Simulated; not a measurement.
# Ga2Y, r2SCAN: a self-consistent calculation at fixed positions

Program: an electronic-structure code (development build), plane waves with its own PAW datasets. The cell is a known structure type with other elements put in, at an estimated volume. It was generated, and needn't be a real material.

## Input

Lengths are in Å, energies in eV and positions fractional. Keys for the starting density, mixing and convergence are left out.

```yaml
crystal:
  lattice:
    - [3.770057, 0.0, 0.0]
    - [-1.885028, 3.264965, 0.0]
    - [0.0, 0.0, 4.447713]
  atoms:
    - { symbol: Ga, position: [0.3333, 0.6667, 0.5] }
    - { symbol: Ga, position: [0.6666, 0.3333, 0.5] }
    - { symbol: "Y", position: [0.0, 0.0, 0.0] }
kpoints:
  mp_grid: { grid: [6, 6, 4], shift: [0.0, 0.0, 0.5] }
magnetization:
  spin_polarized: false
scf:
  occupations: { method: fermi_dirac }
  lower_state_search: "off"
hamiltonian:
  pseudopotentials: { kind: paw }
  xc: r2scan
basis:
  ecutwfc: 500
```

## Result

- Free energy: -11441.4276 eV per cell, -3813.8092 eV per atom (its zero depends on the PAW datasets)
- Energy extrapolated to zero smearing: -11441.3973 eV per cell
- Valence electrons: 37
- k-points at the start of the run: 26
- Spin: not polarised

Electrons near each atom are the smooth valence density's integral over a sphere (radii in Å: Ga 1.40, Y 1.40). The spheres may overlap, only waves up to 11 Å⁻¹ are summed, and the values aren't ionic charges.

| Atom | Electrons |
|---|---|
| Ga 1 | 12.91 |
| Ga 2 | 12.91 |
| Y 3 | 8.93 |

Long-wave Fourier components of the smooth valence density, as its integral over the cell times exp(-iG·r), in electrons:

| h k l | d, Å | Re | Im |
|---|---|---|---|
| 0 0 1 | 4.448 | -14.2 | 0.00 |
| 1 -1 0 | 3.265 | -3.87 | 0.00 |
| 1 0 0 | 3.265 | -3.87 | 0.00 |
| 0 1 0 | 3.265 | -3.86 | 0.00 |
| 1 0 1 | 2.632 | 12.9 | 0.00 |
| 1 0 -1 | 2.632 | 12.9 | 0.00 |
| 1 -1 1 | 2.632 | 12.9 | 0.00 |
| 1 -1 -1 | 2.632 | 12.9 | 0.00 |
| 0 1 1 | 2.632 | 12.9 | 0.00 |
| 0 1 -1 | 2.632 | 12.9 | 0.00 |
| 0 0 2 | 2.224 | 18.4 | 0.00 |
| 2 -1 0 | 1.885 | 15.6 | 0.01 |
| 1 1 0 | 1.885 | 15.6 | 0.00 |
| 1 -2 0 | 1.885 | 15.6 | 0.00 |

This state isn't known to be the ground state.
